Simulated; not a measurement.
# Na6S8Sb2, PBE: a self-consistent calculation at fixed positions

Program: an electronic-structure code (development build), plane waves with its own PAW datasets. The cell is strained, with displaced atoms. It was generated, and needn't be a real material.

## Input

Lengths are in Å, energies in eV and positions fractional. Keys for the starting density, mixing and convergence are left out.

```yaml
crystal:
  lattice:
    - [7.437234, 0.050694, -0.27378]
    - [0.050694, 7.23742, -0.000939]
    - [-0.278529, -0.000955, 7.510391]
  atoms:
    - { symbol: Na, position: [0.057116, 0.517252, 0.066319] }
    - { symbol: Na, position: [0.475696, 0.997086, 0.952328] }
    - { symbol: Na, position: [0.518511, 0.982252, 0.466949] }
    - { symbol: Na, position: [0.022731, 0.522857, 0.556594] }
    - { symbol: Na, position: [0.996551, 0.988722, 0.484968] }
    - { symbol: Na, position: [0.518973, 0.469422, 0.97701] }
    - { symbol: S, position: [0.202941, 0.139502, 0.207799] }
    - { symbol: S, position: [0.185568, 0.817074, 0.818618] }
    - { symbol: S, position: [0.816318, 0.841283, 0.17951] }
    - { symbol: S, position: [0.816341, 0.223761, 0.812437] }
    - { symbol: S, position: [0.711093, 0.295948, 0.326401] }
    - { symbol: S, position: [0.685083, 0.716999, 0.679305] }
    - { symbol: S, position: [0.324247, 0.670978, 0.351897] }
    - { symbol: S, position: [0.325596, 0.276677, 0.680556] }
    - { symbol: Sb, position: [0.997333, 0.008224, 0.007919] }
    - { symbol: Sb, position: [0.520378, 0.501912, 0.503852] }
kpoints:
  mp_grid: { grid: [3, 3, 3], shift: [0.0, 0.5, 0.5] }
magnetization:
  spin_polarized: false
scf:
  occupations: { method: fermi_dirac }
  lower_state_search: "off"
hamiltonian:
  pseudopotentials: { kind: paw }
  xc: pbe
basis:
  ecutwfc: 420
```

## Result

- Free energy: -29114.8689 eV per cell, -1819.6793 eV per atom (its zero depends on the PAW datasets)
- Energy extrapolated to zero smearing: -29114.8687 eV per cell
- Valence electrons: 132
- k-points at the start of the run: 14
- Spin: not polarised

Electrons near each atom are the smooth valence density's integral over a sphere (radii in Å: Na 1.40, S 1.32, Sb 1.40). The spheres may overlap, only waves up to 11 Å⁻¹ are summed, and the values aren't ionic charges.

| Atom | Electrons |
|---|---|
| Na 1 | 8.15 |
| Na 2 | 8.22 |
| Na 3 | 8.25 |
| Na 4 | 8.17 |
| Na 5 | 8.20 |
| Na 6 | 8.15 |
| S 7 | 5.36 |
| S 8 | 5.26 |
| S 9 | 5.36 |
| S 10 | 5.21 |
| S 11 | 5.20 |
| S 12 | 5.32 |
| S 13 | 5.50 |
| S 14 | 5.18 |
| Sb 15 | 13.28 |
| Sb 16 | 13.31 |

Long-wave Fourier components of the smooth valence density, as the integral over the cell of the density times exp(-iG·r), in electrons:

| h k l | d, Å | Re | Im |
|---|---|---|---|
| 0 0 1 | 7.495 | -2.73 | 0.87 |
| 1 0 0 | 7.421 | -0.57 | -1.01 |
| 0 1 0 | 7.237 | 3.55 | 1.06 |
| 1 0 -1 | 5.480 | 15.0 | 0.99 |
| 1 1 0 | 5.217 | 15.3 | 2.41 |
| 0 1 1 | 5.207 | 14.5 | -6.34 |
| 0 1 -1 | 5.205 | 14.2 | -0.48 |
| 1 -1 0 | 5.146 | 12.4 | -1.71 |
| 1 0 1 | 5.089 | 13.9 | -7.43 |
| 1 1 -1 | 4.389 | -0.51 | 2.77 |
| 1 -1 -1 | 4.348 | -2.76 | -1.14 |
| 1 1 1 | 4.182 | 2.70 | -0.73 |
| 1 -1 1 | 4.144 | 2.60 | -3.50 |
| 0 0 2 | 3.748 | 39.1 | 0.34 |

This state isn't known to be the ground state.
